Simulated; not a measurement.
# Mg2Cr4O8, PBE: a self-consistent calculation at fixed positions

Program: an electronic-structure code (development build), plane waves with its own PAW datasets. The cell is strained, with displaced atoms. It was generated, and needn't be a real material.

## Input

Lengths are in Å, energies in eV and positions fractional. Keys for the starting density, mixing and convergence are left out.

```yaml
crystal:
  lattice:
    - [-0.032195, 4.02537, 4.218879]
    - [4.111948, -0.174497, 4.361182]
    - [3.805553, 3.861278, 0.131898]
  atoms:
    - { symbol: Mg, position: [0.390225, 0.337777, 0.374614] }
    - { symbol: Mg, position: [0.651781, 0.623125, 0.59111] }
    - { symbol: Cr, position: [0.986759, 0.005054, 0.017783] }
    - { symbol: Cr, position: [0.447915, 0.995324, 0.064337] }
    - { symbol: Cr, position: [0.97357, 0.015487, 0.505816] }
    - { symbol: Cr, position: [0.021492, 0.482854, 0.028157] }
    - { symbol: O, position: [0.2103, 0.264405, 0.225433] }
    - { symbol: O, position: [0.224269, 0.745677, 0.776257] }
    - { symbol: O, position: [0.214661, 0.246478, 0.799544] }
    - { symbol: O, position: [0.734569, 0.215867, 0.778171] }
    - { symbol: O, position: [0.778552, 0.209338, 0.238472] }
    - { symbol: O, position: [0.783546, 0.744385, 0.74264] }
    - { symbol: O, position: [0.209262, 0.795698, 0.214475] }
    - { symbol: O, position: [0.762812, 0.725641, 0.210404] }
kpoints:
  mp_grid: { grid: [4, 4, 4], shift: [0.5, 0.5, 0.0] }
magnetization:
  spin_polarized: false
scf:
  occupations: { method: fermi_dirac }
  lower_state_search: "off"
hamiltonian:
  pseudopotentials: { kind: paw }
  xc: pbe
basis:
  ecutwfc: 420
```

## Result

- Free energy: -21899.3743 eV per cell, -1564.2410 eV per atom (its zero depends on the PAW datasets)
- Energy extrapolated to zero smearing: -21899.1346 eV per cell
- Valence electrons: 124
- k-points at the start of the run: 32
- Spin: not polarised

Electrons near each atom are the smooth valence density's integral over a sphere (radii in Å: Mg 1.40, Cr 1.40, O 0.95). The spheres may overlap, only waves up to 11 Å⁻¹ are summed, and the values aren't ionic charges.

| Atom | Electrons |
|---|---|
| Mg 1 | 10.01 |
| Mg 2 | 10.49 |
| Cr 3 | 15.48 |
| Cr 4 | 14.52 |
| Cr 5 | 14.55 |
| Cr 6 | 15.85 |
| O 7 | 6.10 |
| O 8 | 5.73 |
| O 9 | 5.82 |
| O 10 | 5.77 |
| O 11 | 5.94 |
| O 12 | 5.73 |
| O 13 | 5.86 |
| O 14 | 5.92 |

Long-wave Fourier components of the smooth valence density, as its integral over the cell times exp(-iG·r), in electrons:

| h k l | d, Å | Re | Im |
|---|---|---|---|
| 0 1 0 | 4.945 | 15.6 | -3.53 |
| 1 0 0 | 4.725 | 18.9 | -0.54 |
| 1 1 1 | 4.658 | -14.1 | 2.65 |
| 0 0 1 | 4.463 | 15.6 | -8.52 |
| 1 1 0 | 4.217 | -1.74 | -1.03 |
| 1 0 1 | 4.020 | 1.57 | -7.56 |
| 0 1 1 | 3.958 | -1.14 | -4.74 |
| 1 2 1 | 2.987 | -13.3 | -6.23 |
| 1 -1 0 | 2.947 | 14.4 | -0.88 |
| 2 1 1 | 2.912 | -13.8 | 1.38 |
| 0 1 -1 | 2.907 | 14.0 | 2.79 |
| 1 0 -1 | 2.794 | 16.3 | -9.38 |
| 1 1 2 | 2.708 | -12.7 | 3.23 |
| 1 2 0 | 2.587 | 31.7 | -0.92 |

This state isn't known to be the ground state.
